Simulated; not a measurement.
# Cl2Tl2, PBE: a self-consistent calculation at fixed positions

Program: an electronic-structure code (development build), plane waves with its own PAW datasets. The cell is a known structure type with other elements put in, then strained and with its atoms displaced. It was generated, and needn't be a real material.

## Input

Lengths are in Å, energies in eV and positions fractional. Keys for the starting density, mixing and convergence are left out.

```yaml
crystal:
  lattice:
    - [3.729486, -0.012323, -0.017252]
    - [-1.875415, 3.251085, 0.023384]
    - [-0.035068, -2.121611, 9.100441]
  atoms:
    - { symbol: Cl, position: [0.426896, 0.730271, 0.156432] }
    - { symbol: Cl, position: [0.491873, 0.16359, 0.802241] }
    - { symbol: Tl, position: [0.24594, 0.385042, 0.647817] }
    - { symbol: Tl, position: [0.700606, 0.494808, 0.340815] }
kpoints:
  mp_grid: { grid: [6, 6, 2], shift: [0.5, 0.0, 0.0] }
magnetization:
  spin_polarized: false
scf:
  occupations: { method: fermi_dirac }
  lower_state_search: "off"
hamiltonian:
  pseudopotentials: { kind: paw }
  xc: pbe
basis:
  ecutwfc: 420
```

## Result

- Free energy: -25048.4643 eV per cell, -6262.1161 eV per atom (its zero depends on the PAW datasets)
- Energy extrapolated to zero smearing: -25048.4642 eV per cell
- Valence electrons: 40
- k-points at the start of the run: 36
- Spin: not polarised

Electrons near each atom are the smooth valence density's integral over a sphere (radii in Å: Cl 1.28, Tl 1.40). The spheres may overlap, only waves up to 11 Å⁻¹ are summed, and the values aren't ionic charges.

| Atom | Electrons |
|---|---|
| Cl 1 | 6.24 |
| Cl 2 | 6.41 |
| Tl 3 | 11.50 |
| Tl 4 | 11.29 |

Long-wave Fourier components of the smooth valence density, as its integral over the cell times exp(-iG·r), in electrons:

| h k l | d, Å | Re | Im |
|---|---|---|---|
| 0 0 1 | 9.110 | -7.88 | 0.22 |
| 0 0 2 | 4.555 | -12.6 | -2.16 |
| 1 -1 0 | 3.225 | 3.65 | -1.19 |
| 0 1 -1 | 3.219 | -2.27 | 0.08 |
| 1 0 0 | 3.201 | -9.22 | -2.24 |
| 0 1 0 | 3.163 | -11.3 | -4.55 |
| 1 -1 1 | 3.146 | -9.28 | 2.69 |
| 1 0 -1 | 3.141 | -12.4 | -1.64 |
| 0 0 3 | 3.037 | 6.91 | -1.21 |
| 1 -1 -1 | 2.944 | -0.67 | -0.10 |
| 0 1 -2 | 2.921 | 2.11 | 2.14 |
| 1 0 1 | 2.912 | 7.90 | 0.89 |
| 0 1 1 | 2.801 | 15.2 | 6.97 |
| 1 0 -2 | 2.781 | 17.3 | 1.22 |

This state isn't known to be the ground state.
